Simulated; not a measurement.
# Cl6Nb2, r2SCAN: a self-consistent calculation at fixed positions

Program: an electronic-structure code (development build), plane waves with its own PAW datasets. The cell is a known structure type with other elements put in, at an estimated volume. It was generated, and needn't be a real material.

## Input

Lengths are in Å, energies in eV and positions fractional. Keys for the starting density, mixing and convergence are left out.

```yaml
crystal:
  lattice:
    - [6.113633, 0.0, 0.0]
    - [-3.056817, 5.294569, 0.0]
    - [-3.056817, 1.764856, 5.86134]
  atoms:
    - { symbol: Cl, position: [0.7321, 0.9209, 0.2391] }
    - { symbol: Cl, position: [0.0791, 0.5721, 0.2391] }
    - { symbol: Cl, position: [0.4279, 0.2679, 0.2391] }
    - { symbol: Cl, position: [0.2679, 0.0791, 0.7609] }
    - { symbol: Cl, position: [0.9209, 0.4279, 0.7609] }
    - { symbol: Cl, position: [0.5721, 0.7321, 0.7609] }
    - { symbol: Nb, position: [0.3336, 0.6664, 0.0008] }
    - { symbol: Nb, position: [0.6664, 0.3336, 0.9992] }
kpoints:
  mp_grid: { grid: [4, 4, 3], shift: [0.0, 0.0, 0.5] }
magnetization:
  spin_polarized: false
scf:
  occupations: { method: gaussian, width: 0.0211 }
  lower_state_search: "off"
hamiltonian:
  pseudopotentials: { kind: paw }
  xc: r2scan
basis:
  ecutwfc: 500
```

## Result

- Free energy: -15639.1097 eV per cell, -1954.8887 eV per atom (its zero depends on the PAW datasets)
- Energy extrapolated to zero smearing: -15639.1073 eV per cell
- Valence electrons: 68
- k-points at the start of the run: 26
- Spin: not polarised

Electrons near each atom are the smooth valence density's integral over a sphere (radii in Å: Cl 1.28, Nb 1.40). The spheres may overlap, only waves up to 11 Å⁻¹ are summed, and the values aren't ionic charges.

| Atom | Electrons |
|---|---|
| Cl 1 | 6.32 |
| Cl 2 | 6.32 |
| Cl 3 | 6.32 |
| Cl 4 | 6.32 |
| Cl 5 | 6.32 |
| Cl 6 | 6.32 |
| Nb 7 | 11.35 |
| Nb 8 | 11.35 |

Long-wave Fourier components of the smooth valence density, as the integral over the cell of the density times exp(-iG·r), in electrons:

| h k l | d, Å | Re | Im |
|---|---|---|---|
| 0 0 1 | 5.861 | 23.4 | 0.00 |
| 1 -1 -1 | 5.070 | -11.3 | 0.00 |
| 0 1 0 | 5.070 | -11.3 | 0.00 |
| 1 0 0 | 5.070 | -11.3 | 0.00 |
| 1 0 -1 | 4.536 | -10.2 | 0.00 |
| 0 1 1 | 4.536 | -10.2 | 0.00 |
| 1 -1 0 | 4.536 | -10.2 | 0.00 |
| 1 0 1 | 3.382 | -7.02 | 0.00 |
| 1 -1 -2 | 3.382 | -7.03 | 0.00 |
| 0 1 -1 | 3.382 | -7.03 | 0.00 |
| 1 1 0 | 3.057 | 3.12 | 0.00 |
| 1 -2 -1 | 3.057 | 3.12 | 0.00 |
| 2 -1 -1 | 3.057 | 3.12 | 0.00 |
| 0 0 2 | 2.931 | -6.96 | 0.00 |

This state isn't known to be the ground state.
